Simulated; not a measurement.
# TmO4H8, r2SCAN: a self-consistent calculation at fixed positions

Program: an electronic-structure code (development build), plane waves with its own PAW datasets. The system is an isolated atom, molecule or cluster in a periodic box.

## Input

Lengths are in Å, energies in eV and positions fractional. Keys for the starting density, mixing and convergence are left out.

```yaml
crystal:
  lattice:
    - [17.547195, 0.0, 0.0]
    - [0.0, 17.547195, 0.0]
    - [0.0, 0.0, 17.547195]
  atoms:
    - { symbol: Tm, position: [0.5, 0.5, 0.5], spin: 2 }
    - { symbol: O, position: [0.648255752, 0.5, 0.5] }
    - { symbol: H, position: [0.681423448, 0.5, 0.544223594] }
    - { symbol: H, position: [0.681423448, 0.5, 0.455776406] }
    - { symbol: O, position: [0.5, 0.648255752, 0.5] }
    - { symbol: H, position: [0.5, 0.681423448, 0.544223594] }
    - { symbol: H, position: [0.5, 0.681423448, 0.455776406] }
    - { symbol: O, position: [0.351744248, 0.5, 0.5] }
    - { symbol: H, position: [0.318576552, 0.5, 0.544223594] }
    - { symbol: H, position: [0.318576552, 0.5, 0.455776406] }
    - { symbol: O, position: [0.5, 0.351744248, 0.5] }
    - { symbol: H, position: [0.5, 0.318576552, 0.544223594] }
    - { symbol: H, position: [0.5, 0.318576552, 0.455776406] }
kpoints:
  mp_grid: { grid: [1, 1, 1], shift: [0.0, 0.0, 0.0] }
magnetization:
  spin_polarized: true
scf:
  occupations: { method: fermi_dirac }
hamiltonian:
  pseudopotentials: { kind: paw }
  xc: r2scan
basis:
  ecutwfc: 500
```

## Result

- Free energy: -15323.5422 eV per cell, -1178.7340 eV per atom (its zero depends on the PAW datasets)
- Energy extrapolated to zero smearing: -15323.4917 eV per cell
- Valence electrons: 55
- k-points at the start of the run: 1 (the crystal's symmetry wasn't imposed)
- Spin: collinear
- Total spin moment of the cell: about 1.1 μB

Electrons near each atom are the smooth valence density's integral over a sphere (radii in Å: Tm 1.40, O 0.95, H 0.66). The spheres may overlap, only waves up to 11 Å⁻¹ are summed, and the values aren't ionic charges. The spin moments are the program's own, from other spheres that don't overlap.

| Atom | Electrons | Spin moment, μB |
|---|---|---|
| Tm 1 | 20.73 | 1.13 |
| O 2 | 6.00 | 0.00 |
| H 3 | 1.03 | 0.00 |
| H 4 | 1.03 | 0.00 |
| O 5 | 6.00 | 0.00 |
| H 6 | 1.03 | 0.00 |
| H 7 | 1.03 | 0.00 |
| O 8 | 6.00 | 0.00 |
| H 9 | 1.03 | 0.00 |
| H 10 | 1.03 | 0.00 |
| O 11 | 6.00 | 0.00 |
| H 12 | 1.03 | 0.00 |
| H 13 | 1.03 | 0.00 |

Long-wave Fourier components of the smooth valence density, as its integral over the cell times exp(-iG·r), in electrons:

| h k l | d, Å | Re | Im |
|---|---|---|---|
| 0 0 1 | 17.547 | -53.8 | 0.00 |
| 0 1 0 | 17.547 | -47.3 | 0.00 |
| 1 0 0 | 17.547 | -47.3 | 0.00 |
| 0 1 1 | 12.408 | 46.4 | 0.00 |
| 0 1 -1 | 12.408 | 46.4 | 0.00 |
| 1 0 1 | 12.408 | 46.4 | 0.00 |
| 1 0 -1 | 12.408 | 46.4 | 0.00 |
| 1 1 0 | 12.408 | 39.8 | 0.00 |
| 1 -1 0 | 12.408 | 39.8 | 0.00 |
| 1 1 1 | 10.131 | -39.1 | 0.00 |
| 1 1 -1 | 10.131 | -39.1 | 0.00 |
| 1 -1 1 | 10.131 | -39.1 | 0.00 |
| 1 -1 -1 | 10.131 | -39.1 | 0.00 |
| 0 0 2 | 8.774 | 50.8 | 0.00 |

This state isn't known to be the ground state.
